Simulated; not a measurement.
# CuBr, r2SCAN +U: a self-consistent calculation at fixed positions

Program: an electronic-structure code (development build), plane waves with its own PAW datasets. The cell is a known structure type with other elements put in, then strained and with its atoms displaced. It was generated, and needn't be a real material.

## Input

Lengths are in Å, energies in eV and positions fractional. Keys for the starting density, mixing and convergence are left out.

```yaml
crystal:
  lattice:
    - [3.75015, -0.050194, 0.030115]
    - [-0.050194, 3.552635, 0.00942]
    - [0.030115, 0.00942, 3.638997]
  atoms:
    - { symbol: Cu, position: [0.988503, 0.987954, 0.993332] }
    - { symbol: Br, position: [0.502231, 0.511241, 0.493286] }
kpoints:
  mp_grid: { grid: [5, 5, 5], shift: [0.5, 0.0, 0.5] }
magnetization:
  spin_polarized: false
scf:
  occupations: { method: cold, width: 0.0694 }
  lower_state_search: "off"
hamiltonian:
  pseudopotentials: { kind: paw }
  xc: r2scan
  hubbard:
    projectors: atomic
    sites: [{ species: Cu, l: d, u: 4.04, j: 0.66 }]
basis:
  ecutwfc: 500
```

## Result

- Free energy: -9423.4066 eV per cell, -4711.7033 eV per atom (its zero depends on the PAW datasets)
- Energy extrapolated to zero smearing: -9423.4066 eV per cell
- Valence electrons: 26
- k-points at the start of the run: 63
- Spin: not polarised

Electrons near each atom are the smooth valence density's integral over a sphere (radii in Å: Cu 1.40, Br 1.40). The spheres may overlap, only waves up to 11 Å⁻¹ are summed, and the values aren't ionic charges.

| Atom | Electrons |
|---|---|
| Cu 1 | 17.82 |
| Br 2 | 6.05 |

Eigenvalues of the Hubbard occupation matrices (for one spin):

- Cu 1 3d: 1.00 1.00 1.00 1.00 1.00

Long-wave Fourier components of the smooth valence density, as the integral over the cell of the density times exp(-iG·r), in electrons:

| h k l | d, Å | Re | Im |
|---|---|---|---|
| 1 0 0 | 3.749 | 11.8 | 1.21 |
| 0 0 1 | 3.639 | 11.8 | 0.49 |
| 0 1 0 | 3.552 | 11.8 | 1.45 |
| 1 0 1 | 2.633 | 15.8 | 1.63 |
| 1 -1 0 | 2.615 | 15.8 | 0.07 |
| 1 0 -1 | 2.590 | 15.7 | 0.30 |
| 0 1 1 | 2.549 | 15.4 | 1.53 |
| 1 1 0 | 2.543 | 15.3 | 1.83 |
| 0 1 -1 | 2.534 | 15.4 | 0.24 |
| 1 -1 1 | 2.131 | 11.1 | 0.37 |
| 1 -1 -1 | 2.116 | 11.1 | -0.56 |
| 1 1 1 | 2.100 | 10.9 | 2.31 |
| 1 1 -1 | 2.070 | 11.0 | 1.37 |
| 2 0 0 | 1.874 | 11.4 | 1.57 |

This state isn't known to be the ground state.
